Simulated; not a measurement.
# Eu2CdHg3, PBE: a self-consistent calculation at fixed positions

Program: an electronic-structure code (development build), plane waves with its own PAW datasets. The cell is a crystal's, with a point defect. It was generated, and needn't be a real material.

## Input

Lengths are in Å, energies in eV and positions fractional. Keys for the starting density, mixing and convergence are left out.

```yaml
crystal:
  lattice:
    - [4.863284, -0.016293, 0.002552]
    - [-2.445752, 4.255047, -0.01212]
    - [0.003804, -0.018669, 7.299705]
  atoms:
    - { symbol: Eu, position: [0.048013, 0.039972, 0.024001], spin: 7.0 }
    - { symbol: Eu, position: [0.056718, 0.042368, 0.495349], spin: 7.0 }
    - { symbol: Cd, position: [0.350212, 0.614073, 0.218658] }
    - { symbol: Hg, position: [0.371379, 0.751989, 0.746942] }
    - { symbol: Hg, position: [0.642173, 0.349434, 0.240805] }
    - { symbol: Hg, position: [0.559272, 0.30417, 0.772765] }
kpoints:
  mp_grid: { grid: [4, 4, 3], shift: [0.5, 0.0, 0.0] }
magnetization:
  spin_polarized: true
scf:
  occupations: { method: fermi_dirac }
hamiltonian:
  pseudopotentials: { kind: paw }
  xc: pbe
basis:
  ecutwfc: 420
```

## Result

- Free energy: -67227.4900 eV per cell, -11204.5817 eV per atom (its zero depends on the PAW datasets)
- Energy extrapolated to zero smearing: -67227.3841 eV per cell
- Valence electrons: 114
- k-points at the start of the run: 24
- Spin: collinear
- Total spin moment of the cell: about 14.1 μB

Electrons near each atom are the smooth valence density's integral over a sphere (radii in Å: Eu 1.40, Cd 1.40, Hg 1.40). The spheres may overlap, only waves up to 11 Å⁻¹ are summed, and the values aren't ionic charges. The spin moments are the program's own, from other spheres that don't overlap.

| Atom | Electrons | Spin moment, μB |
|---|---|---|
| Eu 1 | 14.91 | 6.67 |
| Eu 2 | 14.83 | 6.73 |
| Cd 3 | 19.06 | 0.01 |
| Hg 4 | 18.81 | 0.00 |
| Hg 5 | 18.84 | 0.00 |
| Hg 6 | 18.87 | 0.01 |

Long-wave Fourier components of the smooth valence density, as its integral over the cell times exp(-iG·r), in electrons:

| h k l | d, Å | Re | Im |
|---|---|---|---|
| 0 0 1 | 7.300 | 6.80 | -2.74 |
| 0 1 0 | 4.247 | -2.42 | -7.53 |
| 1 -1 0 | 4.232 | 7.19 | -5.67 |
| 1 0 0 | 4.208 | -21.1 | -14.5 |
| 0 1 -1 | 3.679 | -0.02 | -13.8 |
| 1 -1 1 | 3.667 | 4.83 | -7.57 |
| 0 1 1 | 3.663 | -6.93 | 12.3 |
| 1 -1 -1 | 3.656 | -5.66 | 8.26 |
| 0 0 2 | 3.650 | -34.5 | -6.67 |
| 1 0 -1 | 3.648 | -7.71 | 7.20 |
| 1 0 1 | 3.643 | -0.05 | -7.56 |
| 0 1 -2 | 2.775 | 31.1 | -5.20 |
| 1 -1 2 | 2.769 | 37.5 | 0.27 |
| 0 1 2 | 2.761 | 41.2 | -2.65 |

This state isn't known to be the ground state.
